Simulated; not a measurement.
# BaSm2NiO5, PBE +U: a self-consistent calculation at fixed positions

Program: an electronic-structure code (development build), plane waves with its own PAW datasets. The cell matches entry 2002377 of the Crystallography Open Database, at 1.044 times its volume per atom.

## Input

Lengths are in Å, energies in eV and positions fractional. Keys for the starting density, mixing and convergence are left out.

```yaml
crystal:
  lattice:
    - [0.0, 5.959842, 0.0]
    - [3.861166, 0.0, 0.0]
    - [1.930583, 2.979921, -5.86347]
  atoms:
    - { symbol: Ba, position: [0.0, 0.0, 0.0], spin: 0.0 }
    - { symbol: Sm, position: [0.7025, 0.2025, 0.595], spin: 5.0 }
    - { symbol: Sm, position: [0.2975, 0.7975, 0.405], spin: 5.0 }
    - { symbol: Ni, position: [0.5, 0.5, 0.0], spin: -2.0 }
    - { symbol: O, position: [0.115, 0.354, 0.292], spin: 0.0 }
    - { symbol: O, position: [0.593, 0.354, 0.292], spin: 0.0 }
    - { symbol: O, position: [0.885, 0.646, 0.708], spin: 0.0 }
    - { symbol: O, position: [0.407, 0.646, 0.708], spin: 0.0 }
    - { symbol: O, position: [0.5, 0.0, 0.0], spin: 0.0 }
kpoints:
  mp_grid: { grid: [4, 5, 3], shift: [0.0, 0.5, 0.5] }
magnetization:
  spin_polarized: true
scf:
  occupations: { method: fermi_dirac, width: 0.0124 }
hamiltonian:
  pseudopotentials: { kind: paw }
  xc: pbe
  hubbard:
    projectors: all-electron-ortho-atomic
    sites:
      - { species: Ni, l: d, u_eff: 2.38 }
      - { species: Sm, l: f, u_eff: 4.75 }
    double_counting: amf
basis:
  ecutwfc: 420
```

## Result

- Free energy: -31134.5278 eV per cell, -3459.3920 eV per atom (its zero depends on the PAW datasets)
- Energy extrapolated to zero smearing: -31134.5278 eV per cell
- Valence electrons: 90
- k-points at the start of the run: 31 (the crystal's symmetry wasn't imposed)
- Spin: collinear
- Total spin moment of the cell: about 0.0 μB

Electrons near each atom are the smooth valence density's integral over a sphere (radii in Å: Ba 1.40, Sm 1.40, Ni 1.38, O 0.95). The spheres may overlap, only waves up to 11 Å⁻¹ are summed, and the values aren't ionic charges. The spin moments are the program's own, from other spheres that don't overlap.

| Atom | Electrons | Spin moment, μB |
|---|---|---|
| Ba 1 | 7.32 | 0.00 |
| Sm 2 | 13.69 | 0.95 |
| Sm 3 | 13.69 | 0.95 |
| Ni 4 | 17.70 | -1.57 |
| O 5 | 5.63 | -0.06 |
| O 6 | 5.63 | -0.06 |
| O 7 | 5.63 | -0.06 |
| O 8 | 5.63 | -0.06 |
| O 9 | 5.75 | -0.06 |

Long-wave Fourier components of the smooth valence density, as its integral over the cell times exp(-iG·r), in electrons:

| h k l | d, Å | Re | Im |
|---|---|---|---|
| 0 0 1 | 5.864 | 1.72 | 0.00 |
| 1 0 0 | 5.313 | -23.4 | 0.00 |
| 1 0 1 | 5.313 | -23.4 | 0.00 |
| 0 1 0 | 3.667 | -11.2 | 0.00 |
| 0 1 1 | 3.667 | -11.2 | 0.00 |
| 1 0 2 | 3.269 | 1.07 | 0.00 |
| 1 0 -1 | 3.269 | 1.07 | 0.00 |
| 1 1 1 | 3.240 | -4.29 | 0.00 |
| 1 -1 0 | 3.240 | -4.29 | 0.00 |
| 2 0 1 | 2.980 | 20.4 | 0.00 |
| 0 0 2 | 2.932 | 11.8 | 0.00 |
| 1 1 0 | 2.836 | 25.0 | 0.00 |
| 1 1 2 | 2.836 | 25.0 | 0.00 |
| 1 -1 1 | 2.836 | 25.0 | 0.00 |

This state isn't known to be the ground state. An open f shell has many self-consistent states, and a run often ends in a higher one.
